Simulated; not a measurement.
# GaTl3C, PBE: a self-consistent calculation at fixed positions

Program: an electronic-structure code (development build), plane waves with its own PAW datasets. The cell is a known structure type with other elements put in, then strained and with its atoms displaced. It was generated, and needn't be a real material.

## Input

Lengths are in Å, energies in eV and positions fractional. Keys for the starting density, mixing and convergence are left out.

```yaml
crystal:
  lattice:
    - [4.733631, 0.004628, -0.001029]
    - [0.004628, 4.698048, 0.008707]
    - [-0.001029, 0.008707, 4.734377]
  atoms:
    - { symbol: Ga, position: [0.977811, 0.047838, 0.028554] }
    - { symbol: Tl, position: [0.969796, 0.48372, 0.499504] }
    - { symbol: Tl, position: [0.536269, 0.969701, 0.479642] }
    - { symbol: Tl, position: [0.518175, 0.510792, 0.991651] }
    - { symbol: C, position: [0.522912, 0.462281, 0.469194] }
kpoints:
  mp_grid: { grid: [4, 4, 4], shift: [0.0, 0.5, 0.0] }
magnetization:
  spin_polarized: false
scf:
  occupations: { method: fermi_dirac, width: 0.1357 }
  lower_state_search: "off"
hamiltonian:
  pseudopotentials: { kind: paw }
  xc: pbe
basis:
  ecutwfc: 420
```

## Result

- Free energy: -38360.1334 eV per cell, -7672.0267 eV per atom (its zero depends on the PAW datasets)
- Energy extrapolated to zero smearing: -38360.0376 eV per cell
- Valence electrons: 56
- k-points at the start of the run: 32
- Spin: not polarised

Electrons near each atom are the smooth valence density's integral over a sphere (radii in Å: Ga 1.40, Tl 1.40, C 1.06). The spheres may overlap, only waves up to 11 Å⁻¹ are summed, and the values aren't ionic charges.

| Atom | Electrons |
|---|---|
| Ga 1 | 11.73 |
| Tl 2 | 11.46 |
| Tl 3 | 11.41 |
| Tl 4 | 11.39 |
| C 5 | 3.65 |

Long-wave Fourier components of the smooth valence density, as its integral over the cell times exp(-iG·r), in electrons:

| h k l | d, Å | Re | Im |
|---|---|---|---|
| 0 0 1 | 4.734 | -2.13 | -3.33 |
| 1 0 0 | 4.734 | -2.02 | 7.13 |
| 0 1 0 | 4.698 | -2.61 | -2.47 |
| 1 0 -1 | 3.348 | 3.63 | -0.65 |
| 1 0 1 | 3.347 | 4.62 | -1.99 |
| 0 1 1 | 3.341 | 3.50 | -4.80 |
| 1 1 0 | 3.338 | 4.56 | -4.57 |
| 1 -1 0 | 3.331 | 4.08 | 5.21 |
| 0 1 -1 | 3.329 | 4.45 | 0.18 |
| 1 1 1 | 2.731 | 24.3 | -1.93 |
| 1 -1 -1 | 2.728 | 22.8 | 2.83 |
| 1 1 -1 | 2.725 | 24.4 | -0.34 |
| 1 -1 1 | 2.721 | 24.4 | 1.42 |
| 0 0 2 | 2.367 | 24.0 | -0.24 |

This state isn't known to be the ground state.
